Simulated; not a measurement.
# Re12Yb4, r2SCAN: a self-consistent calculation at fixed positions

Program: an electronic-structure code (development build), plane waves with its own PAW datasets. The cell is a known structure type with other elements put in, at an estimated volume. It was generated, and needn't be a real material.

## Input

Lengths are in Å, energies in eV and positions fractional. Keys for the starting density, mixing and convergence are left out.

```yaml
crystal:
  lattice:
    - [6.593197, 0.0, 0.0]
    - [0.0, 4.341261, 0.0]
    - [0.0, 0.0, 9.964696]
  atoms:
    - { symbol: Re, position: [0.2152, 0.25, 0.0499] }
    - { symbol: Re, position: [0.2848, 0.75, 0.5499] }
    - { symbol: Re, position: [0.7152, 0.25, 0.4501] }
    - { symbol: Re, position: [0.7848, 0.75, 0.9501] }
    - { symbol: Re, position: [0.5362, 0.25, 0.8956] }
    - { symbol: Re, position: [0.9638, 0.75, 0.3956] }
    - { symbol: Re, position: [0.0362, 0.25, 0.6044] }
    - { symbol: Re, position: [0.4638, 0.75, 0.1044] }
    - { symbol: Yb, position: [0.2773, 0.25, 0.3387] }
    - { symbol: Yb, position: [0.2227, 0.75, 0.8387] }
    - { symbol: Yb, position: [0.7773, 0.25, 0.1613] }
    - { symbol: Yb, position: [0.7227, 0.75, 0.6613] }
    - { symbol: Re, position: [0.9162, 0.25, 0.8549] }
    - { symbol: Re, position: [0.5838, 0.75, 0.3549] }
    - { symbol: Re, position: [0.4162, 0.25, 0.6451] }
    - { symbol: Re, position: [0.0838, 0.75, 0.1451] }
kpoints:
  mp_grid: { grid: [3, 4, 2], shift: [0.5, 0.0, 0.0] }
magnetization:
  spin_polarized: false
scf:
  occupations: { method: gaussian, width: 0.0143 }
  lower_state_search: standard
hamiltonian:
  pseudopotentials: { kind: paw }
  xc: r2scan
basis:
  ecutwfc: 500
```

## Result

- Free energy: -185789.0889 eV per cell, -11611.8181 eV per atom (its zero depends on the PAW datasets)
- Energy extrapolated to zero smearing: -185789.0876 eV per cell
- Valence electrons: 276
- k-points at the start of the run: 12
- Spin: not polarised

Electrons near each atom are the smooth valence density's integral over a sphere (radii in Å: Re 1.40, Yb 1.40). The spheres may overlap, only waves up to 11 Å⁻¹ are summed, and the values aren't ionic charges.

| Atom | Electrons |
|---|---|
| Re 1 | 13.94 |
| Re 2 | 13.94 |
| Re 3 | 13.94 |
| Re 4 | 13.94 |
| Re 5 | 13.79 |
| Re 6 | 13.79 |
| Re 7 | 13.79 |
| Re 8 | 13.79 |
| Yb 9 | 22.25 |
| Yb 10 | 22.25 |
| Yb 11 | 22.25 |
| Yb 12 | 22.25 |
| Re 13 | 13.98 |
| Re 14 | 13.98 |
| Re 15 | 13.98 |
| Re 16 | 13.98 |

Long-wave Fourier components of the smooth valence density, as its integral over the cell times exp(-iG·r), in electrons:

| h k l | d, Å | Re | Im |
|---|---|---|---|
| 1 0 1 | 5.499 | 5.78 | 0.00 |
| 1 0 -1 | 5.499 | 5.78 | 0.00 |
| 0 0 2 | 4.982 | 2.75 | 0.00 |
| 0 1 1 | 3.980 | -18.3 | 0.00 |
| 0 1 -1 | 3.980 | 18.3 | 0.00 |
| 1 0 2 | 3.975 | 13.2 | 0.00 |
| 1 0 -2 | 3.975 | -13.2 | 0.00 |
| 1 1 1 | 3.407 | 20.2 | 0.00 |
| 1 1 -1 | 3.407 | 20.2 | 0.00 |
| 1 -1 1 | 3.407 | -20.2 | 0.00 |
| 1 -1 -1 | 3.407 | -20.2 | 0.00 |
| 2 0 0 | 3.297 | -47.7 | 0.00 |
| 2 0 1 | 3.130 | 0.22 | 0.00 |
| 2 0 -1 | 3.130 | -0.22 | 0.00 |

This state isn't known to be the ground state.
